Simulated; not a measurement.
# Bi2NdCdF4, r2SCAN: a self-consistent calculation at fixed positions

Program: an electronic-structure code (development build), plane waves with its own PAW datasets. The cell is a known structure type with other elements put in, at an estimated volume. It was generated, and needn't be a real material.

## Input

Lengths are in Å, energies in eV and positions fractional. Keys for the starting density, mixing and convergence are left out.

```yaml
crystal:
  lattice:
    - [3.954233, 0.0, 0.0]
    - [0.0, 3.954233, 0.0]
    - [0.0, 0.0, 9.597972]
  atoms:
    - { symbol: Bi, position: [0.5, 0.5, 0.7374] }
    - { symbol: Bi, position: [0.5, 0.5, 0.2626] }
    - { symbol: Nd, position: [0.0, 0.0, 0.0] }
    - { symbol: Cd, position: [0.0, 0.0, 0.5] }
    - { symbol: F, position: [0.5, 0.0, 0.852] }
    - { symbol: F, position: [0.0, 0.5, 0.852] }
    - { symbol: F, position: [0.5, 0.0, 0.148] }
    - { symbol: F, position: [0.0, 0.5, 0.148] }
kpoints:
  mp_grid: { grid: [5, 5, 2], shift: [0.0, 0.0, 0.0] }
magnetization:
  spin_polarized: false
scf:
  occupations: { method: fermi_dirac }
  lower_state_search: standard
hamiltonian:
  pseudopotentials: { kind: paw }
  xc: r2scan
total_charge: 2
basis:
  ecutwfc: 500
```

## Result

- Free energy: -43696.3159 eV per cell, -5462.0395 eV per atom (its zero depends on the PAW datasets)
- Energy extrapolated to zero smearing: -43696.0682 eV per cell
- Valence electrons: 90
- k-points at the start of the run: 26 (the crystal's symmetry wasn't imposed)
- Spin: not polarised

Electrons near each atom are the smooth valence density's integral over a sphere (radii in Å: Bi 1.40, Nd 1.40, Cd 1.40, F 0.96). The spheres may overlap, only waves up to 11 Å⁻¹ are summed, and the values aren't ionic charges.

| Atom | Electrons |
|---|---|
| Bi 1 | 12.54 |
| Bi 2 | 12.54 |
| Nd 3 | 11.39 |
| Cd 4 | 18.45 |
| F 5 | 6.77 |
| F 6 | 6.77 |
| F 7 | 6.77 |
| F 8 | 6.77 |

Long-wave Fourier components of the smooth valence density, as its integral over the cell times exp(-iG·r), in electrons:

| h k l | d, Å | Re | Im |
|---|---|---|---|
| 0 0 1 | 9.598 | 7.62 | 0.00 |
| 0 0 2 | 4.799 | -2.43 | 0.00 |
| 0 1 0 | 3.954 | 4.46 | 0.00 |
| 1 0 0 | 3.954 | 4.46 | 0.00 |
| 0 1 1 | 3.656 | -5.48 | 0.00 |
| 0 1 -1 | 3.656 | -5.48 | 0.00 |
| 1 0 1 | 3.656 | -5.48 | 0.00 |
| 1 0 -1 | 3.656 | -5.48 | 0.00 |
| 0 0 3 | 3.199 | -24.0 | 0.00 |
| 0 1 2 | 3.052 | 36.0 | 0.00 |
| 0 1 -2 | 3.052 | 36.0 | 0.00 |
| 1 0 2 | 3.052 | 36.0 | 0.00 |
| 1 0 -2 | 3.052 | 36.0 | 0.00 |
| 1 1 0 | 2.796 | 12.3 | 0.00 |

This state isn't known to be the ground state.
